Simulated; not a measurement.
# HgTb, BLYP: a self-consistent calculation at fixed positions

Program: an electronic-structure code (development build), plane waves with its own PAW datasets. The cell matches entry 1537653 of the Crystallography Open Database, at 0.988 times its volume per atom.

## Input

Lengths are in Å, energies in eV and positions fractional. Keys for the starting density, mixing and convergence are left out.

```yaml
crystal:
  lattice:
    - [3.663202, 0.0, 0.0]
    - [0.0, 3.663202, 0.0]
    - [0.0, 0.0, 3.663202]
  atoms:
    - { symbol: Hg, position: [0.0, 0.0, 0.0] }
    - { symbol: Tb, position: [0.5, 0.5, 0.5] }
kpoints:
  mp_grid: { grid: [5, 5, 5], shift: [0.5, 0.5, 0.5] }
magnetization:
  spin_polarized: false
scf:
  occupations: { method: fermi_dirac, width: 0.0321 }
  lower_state_search: "off"
hamiltonian:
  pseudopotentials: { kind: paw }
  xc: blyp
basis:
  ecutwfc: 420
```

## Result

- Free energy: -23802.1201 eV per cell, -11901.0600 eV per atom (its zero depends on the PAW datasets)
- Energy extrapolated to zero smearing: -23802.1018 eV per cell
- Valence electrons: 39
- k-points at the start of the run: 10
- Spin: not polarised

Electrons near each atom are the smooth valence density's integral over a sphere (radii in Å: Hg 1.40, Tb 1.40). The spheres may overlap, only waves up to 11 Å⁻¹ are summed, and the values aren't ionic charges.

| Atom | Electrons |
|---|---|
| Hg 1 | 18.75 |
| Tb 2 | 16.91 |

Long-wave Fourier components of the smooth valence density, as its integral over the cell times exp(-iG·r), in electrons:

| h k l | d, Å | Re | Im |
|---|---|---|---|
| 0 0 1 | 3.663 | 1.15 | 0.00 |
| 0 1 0 | 3.663 | 1.15 | 0.00 |
| 1 0 0 | 3.663 | 1.15 | 0.00 |
| 0 1 1 | 2.590 | 21.2 | 0.00 |
| 0 1 -1 | 2.590 | 21.2 | 0.00 |
| 1 0 1 | 2.590 | 21.2 | 0.00 |
| 1 0 -1 | 2.590 | 21.2 | 0.00 |
| 1 1 0 | 2.590 | 21.2 | 0.00 |
| 1 -1 0 | 2.590 | 21.2 | 0.00 |
| 1 1 1 | 2.115 | -0.04 | 0.00 |
| 1 1 -1 | 2.115 | -0.04 | 0.00 |
| 1 -1 1 | 2.115 | -0.04 | 0.00 |
| 1 -1 -1 | 2.115 | -0.04 | 0.00 |
| 0 0 2 | 1.832 | 13.4 | 0.00 |

A later search on this cell and these settings reached a state 76 meV per atom lower, so the state above isn't the ground state.
